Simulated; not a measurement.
# Cr2O4H2, PBE: a self-consistent calculation at fixed positions

Program: an electronic-structure code (development build), plane waves with its own PAW datasets. The cell matches entry 9015340 of the Crystallography Open Database, at 1.015 times its volume per atom.

## Input

Lengths are in Å, energies in eV and positions fractional. Keys for the starting density, mixing and convergence are left out.

```yaml
crystal:
  lattice:
    - [4.886581, 0.0, 0.0]
    - [0.0, 4.318659, 0.0]
    - [0.0, 0.0, 2.971465]
  atoms:
    - { symbol: Cr, position: [0.0, 0.256, 0.0] }
    - { symbol: Cr, position: [0.5, 0.744, 0.5] }
    - { symbol: O, position: [0.364, 0.469, 0.0] }
    - { symbol: O, position: [0.864, 0.531, 0.5] }
    - { symbol: O, position: [0.667, 0.003, 0.0] }
    - { symbol: O, position: [0.167, 0.997, 0.5] }
    - { symbol: H, position: [0.5275, 0.211, 0.0] }
    - { symbol: H, position: [0.0275, 0.789, 0.5] }
kpoints:
  mp_grid: { grid: [4, 4, 6], shift: [0.0, 0.0, 0.5] }
magnetization:
  spin_polarized: false
scf:
  occupations: { method: fermi_dirac }
  lower_state_search: "off"
hamiltonian:
  pseudopotentials: { kind: paw }
  xc: pbe
basis:
  ecutwfc: 420
```

## Result

- Free energy: -9057.1623 eV per cell, -1132.1453 eV per atom (its zero depends on the PAW datasets)
- Energy extrapolated to zero smearing: -9057.0129 eV per cell
- Valence electrons: 54
- k-points at the start of the run: 27
- Spin: not polarised

Electrons near each atom are the smooth valence density's integral over a sphere (radii in Å: Cr 1.40, O 0.95, H 0.66). The spheres may overlap, only waves up to 11 Å⁻¹ are summed, and the values aren't ionic charges.

| Atom | Electrons |
|---|---|
| Cr 1 | 13.99 |
| Cr 2 | 13.99 |
| O 3 | 5.72 |
| O 4 | 5.72 |
| O 5 | 5.82 |
| O 6 | 5.82 |
| H 7 | 0.82 |
| H 8 | 0.82 |

Long-wave Fourier components of the smooth valence density, as the integral over the cell of the density times exp(-iG·r), in electrons:

| h k l | d, Å | Re | Im |
|---|---|---|---|
| 0 1 0 | 4.319 | -0.36 | 0.00 |
| 1 1 0 | 3.236 | -1.02 | -17.1 |
| 1 -1 0 | 3.236 | 1.02 | 17.1 |
| 1 0 1 | 2.539 | 6.59 | 1.03 |
| 1 0 -1 | 2.539 | 6.59 | 1.03 |
| 0 1 1 | 2.448 | 0.00 | -18.5 |
| 0 1 -1 | 2.448 | 0.00 | -18.5 |
| 2 0 0 | 2.443 | 11.9 | 0.67 |
| 1 1 1 | 2.189 | 0.25 | 10.9 |
| 1 1 -1 | 2.189 | 0.25 | 10.9 |
| 1 -1 1 | 2.189 | 0.25 | 10.9 |
| 1 -1 -1 | 2.189 | 0.25 | 10.9 |
| 0 2 0 | 2.159 | -2.04 | 0.00 |
| 2 1 0 | 2.127 | -2.80 | -12.1 |

This state isn't known to be the ground state. Spin polarisation was switched off, and a magnetic state may lie much lower.
